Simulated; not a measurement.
# Fe4C4O12, PBE +U: a self-consistent calculation at fixed positions

Program: an electronic-structure code (development build), plane waves with its own PAW datasets. The cell matches entry 9015685 of the Crystallography Open Database, at 1.012 times its volume per atom.

## Input

Lengths are in Å, energies in eV and positions fractional. Keys for the starting density, mixing and convergence are left out.

```yaml
crystal:
  lattice:
    - [0.0, 2.51709705, 8.36342698]
    - [4.35972645, 0.0, 0.0]
    - [0.0, -2.51708701, 4.18171349]
  atoms:
    - { symbol: Fe, position: [0.0, 0.0, 0.0] }
    - { symbol: Fe, position: [0.5, 0.5, 0.0] }
    - { symbol: Fe, position: [0.0, 0.5, 0.5] }
    - { symbol: Fe, position: [0.5, 0.0, 0.5] }
    - { symbol: C, position: [0.25, 0.0, 0.25] }
    - { symbol: C, position: [0.75, 0.5, 0.25] }
    - { symbol: C, position: [0.25, 0.5, 0.75] }
    - { symbol: C, position: [0.75, 0.0, 0.75] }
    - { symbol: O, position: [0.25, 0.2901, 0.25] }
    - { symbol: O, position: [0.75, 0.7901, 0.25] }
    - { symbol: O, position: [0.39505, 0.85495, 0.9599] }
    - { symbol: O, position: [0.89505, 0.35495, 0.9599] }
    - { symbol: O, position: [0.10495, 0.85495, 0.5401] }
    - { symbol: O, position: [0.60495, 0.35495, 0.5401] }
    - { symbol: O, position: [0.25, 0.2099, 0.75] }
    - { symbol: O, position: [0.75, 0.7099, 0.75] }
    - { symbol: O, position: [0.10495, 0.64505, 0.0401] }
    - { symbol: O, position: [0.60495, 0.14505, 0.0401] }
    - { symbol: O, position: [0.39505, 0.64505, 0.4599] }
    - { symbol: O, position: [0.89505, 0.14505, 0.4599] }
kpoints:
  mp_grid: { grid: [3, 4, 5], shift: [0.0, 0.0, 0.0] }
magnetization:
  spin_polarized: true
scf:
  occupations: { method: tetrahedron }
hamiltonian:
  pseudopotentials: { kind: paw }
  xc: pbe
  hubbard:
    projectors: all-electron-ortho-atomic
    sites: [{ species: Fe, l: d, u_eff: 6.73 }]
basis:
  ecutwfc: 420
```

## Result

- Free energy: -25710.5897 eV per cell, -1285.5295 eV per atom (its zero depends on the PAW datasets)
- Valence electrons: 152
- k-points at the start of the run: 24
- Spin: collinear, with every site's spin moment under 0.01 μB

Electrons near each atom are the smooth valence density's integral over a sphere (radii in Å: Fe 1.40, C 1.06, O 0.95). The spheres may overlap, only waves up to 11 Å⁻¹ are summed, and the values aren't ionic charges.

| Atom | Electrons |
|---|---|
| Fe 1 | 17.50 |
| Fe 2 | 17.50 |
| Fe 3 | 17.50 |
| Fe 4 | 17.50 |
| C 5 | 6.27 |
| C 6 | 6.27 |
| C 7 | 6.27 |
| C 8 | 6.27 |
| O 9 | 6.16 |
| O 10 | 6.16 |
| O 11 | 6.16 |
| O 12 | 6.16 |
| O 13 | 6.16 |
| O 14 | 6.16 |
| O 15 | 6.16 |
| O 16 | 6.16 |
| O 17 | 6.16 |
| O 18 | 6.16 |
| O 19 | 6.16 |
| O 20 | 6.16 |

Long-wave Fourier components of the smooth valence density, as its integral over the cell times exp(-iG·r), in electrons:

| h k l | d, Å | Re | Im |
|---|---|---|---|
| 2 0 0 | 3.235 | 29.5 | 0.00 |
| 1 1 1 | 3.235 | 29.5 | 0.00 |
| 1 -1 1 | 3.235 | 29.5 | 0.00 |
| 3 1 1 | 2.413 | 53.4 | 0.00 |
| 3 -1 1 | 2.413 | 53.4 | 0.00 |
| 2 0 2 | 2.413 | 53.4 | 0.00 |
| 1 1 -1 | 2.180 | 23.1 | 0.00 |
| 1 -1 -1 | 2.180 | 23.1 | 0.00 |
| 0 2 0 | 2.180 | 23.1 | 0.00 |
| 4 0 2 | 2.091 | -8.49 | 0.00 |
| 3 1 0 | 1.933 | 28.2 | 0.00 |
| 3 -1 0 | 1.933 | -28.2 | 0.00 |
| 2 2 1 | 1.933 | -28.2 | 0.00 |
| 2 -2 1 | 1.933 | 28.2 | 0.00 |

This state isn't known to be the ground state.
